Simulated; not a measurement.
# Pb2Cu6S4, a composed functional: a self-consistent calculation at fixed positions

Program: an electronic-structure code (development build), plane waves with its own PAW datasets. The cell is a known structure type with other elements put in, then strained and with its atoms displaced. It was generated, and needn't be a real material.

## Input

Lengths are in Å, energies in eV and positions fractional. Keys for the starting density, mixing and convergence are left out.

```yaml
crystal:
  lattice:
    - [-0.002587, 3.812917, -0.002745]
    - [7.145405, -1.911321, 0.084653]
    - [2.965152, 0.003315, -7.507417]
  atoms:
    - { symbol: Pb, position: [0.129783, 0.264831, 0.959762] }
    - { symbol: Pb, position: [0.86252, 0.729557, 0.043001] }
    - { symbol: Cu, position: [0.595197, 0.189745, 0.357239] }
    - { symbol: Cu, position: [0.413801, 0.812408, 0.634065] }
    - { symbol: Cu, position: [0.673249, 0.382103, 0.572176] }
    - { symbol: Cu, position: [0.308758, 0.622436, 0.436482] }
    - { symbol: Cu, position: [0.069697, 0.121792, 0.601813] }
    - { symbol: Cu, position: [0.919376, 0.869902, 0.399684] }
    - { symbol: S, position: [0.467667, 0.955872, 0.242969] }
    - { symbol: S, position: [0.512829, 0.045784, 0.756765] }
    - { symbol: S, position: [0.186747, 0.381657, 0.324529] }
    - { symbol: S, position: [0.807973, 0.614811, 0.676456] }
kpoints:
  mp_grid: { grid: [5, 3, 3], shift: [0.5, 0.0, 0.0] }
magnetization:
  spin_polarized: false
scf:
  occupations: { method: gaussian, width: 0.0994 }
  lower_state_search: "off"
hamiltonian:
  pseudopotentials: { kind: paw }
  xc: { exchange: r2scan, correlation: pbesol }
basis:
  ecutwfc: 500
```

## Result

- Free energy: -67322.2963 eV per cell, -5610.1914 eV per atom (its zero depends on the PAW datasets)
- Energy extrapolated to zero smearing: -67322.2909 eV per cell
- Valence electrons: 166
- k-points at the start of the run: 23
- Spin: not polarised

Electrons near each atom are the smooth valence density's integral over a sphere (radii in Å: Pb 1.40, Cu 1.40, S 1.32). The spheres may overlap, only waves up to 11 Å⁻¹ are summed, and the values aren't ionic charges.

| Atom | Electrons |
|---|---|
| Pb 1 | 11.82 |
| Pb 2 | 11.83 |
| Cu 3 | 18.92 |
| Cu 4 | 18.88 |
| Cu 5 | 18.95 |
| Cu 6 | 18.90 |
| Cu 7 | 18.93 |
| Cu 8 | 18.97 |
| S 9 | 5.61 |
| S 10 | 5.61 |
| S 11 | 5.54 |
| S 12 | 5.61 |

Long-wave Fourier components of the smooth valence density, as its integral over the cell times exp(-iG·r), in electrons:

| h k l | d, Å | Re | Im |
|---|---|---|---|
| 0 0 1 | 7.542 | -65.7 | 0.20 |
| 0 1 0 | 6.675 | 12.1 | 0.76 |
| 0 1 1 | 6.218 | -1.20 | -2.19 |
| 0 1 -1 | 4.296 | -6.31 | -1.45 |
| 0 1 2 | 3.939 | -11.9 | 3.33 |
| 0 0 2 | 3.771 | 29.4 | -1.78 |
| 1 -1 0 | 3.668 | 1.29 | -0.28 |
| 1 0 0 | 3.665 | -4.02 | 0.87 |
| 0 2 1 | 3.557 | -5.71 | 1.30 |
| 1 0 1 | 3.433 | 22.1 | -0.38 |
| 1 -1 -1 | 3.432 | 15.4 | -1.91 |
| 0 2 0 | 3.338 | -30.4 | -0.38 |
| 1 -1 1 | 3.180 | 6.20 | 0.84 |
| 1 0 -1 | 3.175 | 8.34 | 0.86 |

This state isn't known to be the ground state.
